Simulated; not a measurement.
# Ba2P2Cu2, a composed functional: a self-consistent calculation at fixed positions

Program: an electronic-structure code (development build), plane waves with its own PAW datasets. The cell is a known structure type with other elements put in, at an estimated volume. It was generated, and needn't be a real material.

## Input

Lengths are in Å, energies in eV and positions fractional. Keys for the starting density, mixing and convergence are left out.

```yaml
crystal:
  lattice:
    - [2.18861, 3.790784, 0.0]
    - [-2.18861, 3.790784, 0.0]
    - [0.0, 0.0, 8.594774]
  atoms:
    - { symbol: Ba, position: [0.0, 0.0, 0.0] }
    - { symbol: Ba, position: [0.0, 0.0, 0.5] }
    - { symbol: P, position: [0.3333, 0.3334, 0.25] }
    - { symbol: P, position: [0.6666, 0.6667, 0.75] }
    - { symbol: Cu, position: [0.3333, 0.3334, 0.75] }
    - { symbol: Cu, position: [0.6666, 0.6667, 0.25] }
kpoints:
  mp_grid: { grid: [5, 5, 2], shift: [0.0, 0.0, 0.0] }
magnetization:
  spin_polarized: false
scf:
  occupations: { method: methfessel_paxton, width: 0.0226 }
  lower_state_search: "off"
hamiltonian:
  pseudopotentials: { kind: paw }
  xc: { exchange: { rpbe: 0.3, b88: 0.7 }, correlation: lda }
basis:
  ecutwfc: 420
```

## Result

- Free energy: -26949.0210 eV per cell, -4491.5035 eV per atom (its zero depends on the PAW datasets)
- Energy extrapolated to zero smearing: -26949.0210 eV per cell
- Valence electrons: 68
- k-points at the start of the run: 18
- Spin: not polarised

Electrons near each atom are the smooth valence density's integral over a sphere (radii in Å: Ba 1.40, P 1.39, Cu 1.40). The spheres may overlap, only waves up to 11 Å⁻¹ are summed, and the values aren't ionic charges.

| Atom | Electrons |
|---|---|
| Ba 1 | 7.44 |
| Ba 2 | 7.44 |
| P 3 | 4.57 |
| P 4 | 4.57 |
| Cu 5 | 18.50 |
| Cu 6 | 18.50 |

Long-wave Fourier components of the smooth valence density, as the integral over the cell of the density times exp(-iG·r), in electrons:

| h k l | d, Å | Re | Im |
|---|---|---|---|
| 0 0 2 | 4.297 | -28.2 | 0.00 |
| 1 1 0 | 3.791 | -8.95 | 0.00 |
| 0 1 0 | 3.791 | -8.96 | 0.01 |
| 1 0 0 | 3.791 | -8.96 | -0.01 |
| 1 1 1 | 3.468 | -22.5 | 0.00 |
| 1 1 -1 | 3.468 | 22.5 | 0.00 |
| 0 1 1 | 3.468 | 22.5 | -0.01 |
| 0 1 -1 | 3.468 | -22.5 | 0.01 |
| 1 0 1 | 3.468 | 22.5 | 0.01 |
| 1 0 -1 | 3.468 | -22.5 | -0.01 |
| 1 1 2 | 2.843 | 22.1 | 0.00 |
| 1 1 -2 | 2.843 | 22.1 | 0.00 |
| 0 1 2 | 2.843 | 22.1 | -0.01 |
| 0 1 -2 | 2.843 | 22.1 | -0.01 |

This state isn't known to be the ground state.
